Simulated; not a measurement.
# F, r2SCAN: a self-consistent calculation at fixed positions

Program: an electronic-structure code (development build), plane waves with its own PAW datasets. The system is an isolated atom, molecule or cluster in a periodic box.

## Input

Lengths are in Å, energies in eV and positions fractional. Keys for the starting density, mixing and convergence are left out.

```yaml
crystal:
  lattice:
    - [8.774281, 0.0, 0.0]
    - [0.0, 9.289742, 0.0]
    - [0.0, 0.0, 8.717739]
  atoms:
    - { symbol: F, position: [0.029765, 0.909263, 0.066212] }
kpoints:
  mp_grid: { grid: [1, 1, 1], shift: [0.0, 0.0, 0.0] }
magnetization:
  spin_polarized: false
scf:
  occupations: { method: fermi_dirac }
  lower_state_search: "off"
hamiltonian:
  pseudopotentials: { kind: paw }
  xc: r2scan
basis:
  ecutwfc: 500
```

## Result

- Free energy: -804.8860 eV per cell, -804.8860 eV per atom (its zero depends on the PAW datasets)
- Energy extrapolated to zero smearing: -804.7508 eV per cell
- Valence electrons: 7
- k-points at the start of the run: 1
- Spin: not polarised

Electrons near each atom are the smooth valence density's integral over a sphere (radii in Å: F 0.96). The spheres may overlap, only waves up to 11 Å⁻¹ are summed, and the values aren't ionic charges.

| Atom | Electrons |
|---|---|
| F 1 | 6.26 |

Long-wave Fourier components of the smooth valence density, as its integral over the cell times exp(-iG·r), in electrons:

| h k l | d, Å | Re | Im |
|---|---|---|---|
| 0 1 0 | 9.290 | 5.71 | 3.66 |
| 1 0 0 | 8.774 | 6.64 | -1.26 |
| 0 0 1 | 8.718 | 6.18 | -2.73 |
| 1 1 0 | 6.379 | 6.07 | 2.45 |
| 1 -1 0 | 6.379 | 4.76 | -4.50 |
| 0 1 1 | 6.357 | 6.47 | 1.00 |
| 0 1 -1 | 6.357 | 3.61 | 5.46 |
| 1 0 1 | 6.184 | 5.37 | -3.70 |
| 1 0 -1 | 6.184 | 6.35 | 1.48 |
| 1 1 1 | 5.148 | 6.32 | -0.21 |
| 1 1 -1 | 5.148 | 4.41 | 4.53 |
| 1 -1 1 | 5.148 | 2.45 | -5.83 |
| 1 -1 -1 | 5.148 | 5.96 | -2.12 |
| 0 2 0 | 4.645 | 2.58 | 5.62 |

This state isn't known to be the ground state.
